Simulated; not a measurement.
# Gd6Br5C3, PBE: a self-consistent calculation at fixed positions

Program: an electronic-structure code (development build), plane waves with its own PAW datasets. The cell is a known structure type with other elements put in, then strained and with its atoms displaced. It was generated, and needn't be a real material.

## Input

Lengths are in Å, energies in eV and positions fractional. Keys for the starting density, mixing and convergence are left out.

```yaml
crystal:
  lattice:
    - [-0.023276, 3.835407, 0.064036]
    - [8.449881, -1.970239, -0.110886]
    - [-0.323991, 1.745822, -10.307861]
  atoms:
    - { symbol: Gd, position: [0.665527, 0.83331, 0.463408] }
    - { symbol: Gd, position: [0.312316, 0.171952, 0.545405] }
    - { symbol: Br, position: [0.621181, 0.380851, 0.127082] }
    - { symbol: Br, position: [0.360536, 0.61233, 0.879323] }
    - { symbol: Br, position: [0.245527, 0.737764, 0.241958] }
    - { symbol: Br, position: [0.73589, 0.254332, 0.765311] }
    - { symbol: Gd, position: [0.06099, 0.434148, 0.345211] }
    - { symbol: Gd, position: [0.928567, 0.564245, 0.668795] }
    - { symbol: C, position: [0.128209, 0.88616, 0.625351] }
    - { symbol: C, position: [0.865336, 0.124218, 0.372105] }
    - { symbol: C, position: [0.522773, 0.507204, 0.501675] }
    - { symbol: Br, position: [0.982528, 0.999899, 0.002126] }
    - { symbol: Gd, position: [0.442063, 0.068317, 0.211479] }
    - { symbol: Gd, position: [0.574045, 0.915593, 0.785722] }
kpoints:
  mp_grid: { grid: [5, 2, 2], shift: [0.0, 0.5, 0.0] }
magnetization:
  spin_polarized: false
scf:
  occupations: { method: fermi_dirac }
  lower_state_search: "off"
hamiltonian:
  pseudopotentials: { kind: paw }
  xc: pbe
basis:
  ecutwfc: 420
```

## Result

- Free energy: -70634.4203 eV per cell, -5045.3157 eV per atom (its zero depends on the PAW datasets)
- Energy extrapolated to zero smearing: -70631.9640 eV per cell
- Valence electrons: 155
- k-points at the start of the run: 10
- Spin: not polarised

Electrons near each atom are the smooth valence density's integral over a sphere (radii in Å: Gd 1.40, Br 1.40, C 1.06). The spheres may overlap, only waves up to 11 Å⁻¹ are summed, and the values aren't ionic charges.

| Atom | Electrons |
|---|---|
| Gd 1 | 15.84 |
| Gd 2 | 15.83 |
| Br 3 | 6.14 |
| Br 4 | 6.16 |
| Br 5 | 6.18 |
| Br 6 | 6.18 |
| Gd 7 | 15.86 |
| Gd 8 | 15.86 |
| C 9 | 3.56 |
| C 10 | 3.53 |
| C 11 | 3.48 |
| Br 12 | 6.17 |
| Gd 13 | 15.90 |
| Gd 14 | 15.91 |

Long-wave Fourier components of the smooth valence density, as its integral over the cell times exp(-iG·r), in electrons:

| h k l | d, Å | Re | Im |
|---|---|---|---|
| 0 0 1 | 10.338 | -35.5 | 1.45 |
| 0 1 0 | 8.436 | 13.0 | 0.83 |
| 0 1 -1 | 6.605 | 21.4 | 1.22 |
| 0 1 1 | 6.469 | -8.95 | -0.38 |
| 0 0 2 | 5.169 | -15.0 | -0.51 |
| 0 1 -2 | 4.450 | 10.5 | 1.25 |
| 0 1 2 | 4.367 | -5.25 | -3.42 |
| 0 2 0 | 4.218 | 19.5 | 1.47 |
| 0 2 -1 | 3.935 | 6.33 | 0.50 |
| 0 2 1 | 3.877 | 9.40 | -2.51 |
| 1 -1 0 | 3.707 | -18.8 | 2.16 |
| 1 0 0 | 3.693 | -11.5 | 1.76 |
| 1 -1 1 | 3.671 | -6.29 | 2.07 |
| 1 0 1 | 3.645 | -19.1 | 1.18 |

This state isn't known to be the ground state.
